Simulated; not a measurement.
# Tl2K2Ga2, PBE: a self-consistent calculation at fixed positions

Program: an electronic-structure code (development build), plane waves with its own PAW datasets. The cell is a known structure type with other elements put in, then strained and with its atoms displaced. It was generated, and needn't be a real material.

## Input

Lengths are in Å, energies in eV and positions fractional. Keys for the starting density, mixing and convergence are left out.

```yaml
crystal:
  lattice:
    - [-0.001513, 3.77387, 0.000801]
    - [6.711029, -1.889623, -0.003237]
    - [1.864348, -0.00208, -6.282077]
  atoms:
    - { symbol: Tl, position: [0.390955, 0.713346, 0.845001] }
    - { symbol: Tl, position: [0.623808, 0.284528, 0.133232] }
    - { symbol: K, position: [0.135612, 0.250635, 0.629409] }
    - { symbol: K, position: [0.943464, 0.727933, 0.355032] }
    - { symbol: Ga, position: [0.728643, 0.518466, 0.742003] }
    - { symbol: Ga, position: [0.336697, 0.52521, 0.224632] }
kpoints:
  mp_grid: { grid: [5, 3, 3], shift: [0.5, 0.5, 0.5] }
magnetization:
  spin_polarized: false
scf:
  occupations: { method: fermi_dirac }
  lower_state_search: "off"
hamiltonian:
  pseudopotentials: { kind: paw }
  xc: pbe
basis:
  ecutwfc: 420
```

## Result

- Free energy: -33524.7419 eV per cell, -5587.4570 eV per atom (its zero depends on the PAW datasets)
- Energy extrapolated to zero smearing: -33524.6735 eV per cell
- Valence electrons: 70
- k-points at the start of the run: 23
- Spin: not polarised

Electrons near each atom are the smooth valence density's integral over a sphere (radii in Å: Tl 1.40, K 1.40, Ga 1.40). The spheres may overlap, only waves up to 11 Å⁻¹ are summed, and the values aren't ionic charges.

| Atom | Electrons |
|---|---|
| Tl 1 | 11.59 |
| Tl 2 | 11.47 |
| K 3 | 7.98 |
| K 4 | 8.11 |
| Ga 5 | 12.39 |
| Ga 6 | 12.36 |

Long-wave Fourier components of the smooth valence density, as its integral over the cell times exp(-iG·r), in electrons:

| h k l | d, Å | Re | Im |
|---|---|---|---|
| 0 1 0 | 6.432 | -29.5 | 3.13 |
| 0 0 1 | 6.281 | 5.05 | 0.58 |
| 0 1 1 | 5.314 | -7.99 | -0.05 |
| 0 1 -1 | 3.965 | 1.01 | -0.49 |
| 1 -1 0 | 3.622 | 3.82 | -1.81 |
| 1 0 0 | 3.621 | -9.54 | -0.45 |
| 0 2 1 | 3.265 | 2.58 | 0.72 |
| 1 -1 -1 | 3.253 | -8.49 | 1.07 |
| 1 0 1 | 3.251 | -18.3 | 2.12 |
| 0 2 0 | 3.216 | -5.74 | -6.67 |
| 0 1 2 | 3.205 | -4.48 | -2.22 |
| 0 0 2 | 3.141 | -23.2 | -4.50 |
| 1 0 -1 | 3.034 | -6.92 | -0.72 |
| 1 -1 1 | 3.034 | -5.84 | 3.07 |

This state isn't known to be the ground state.
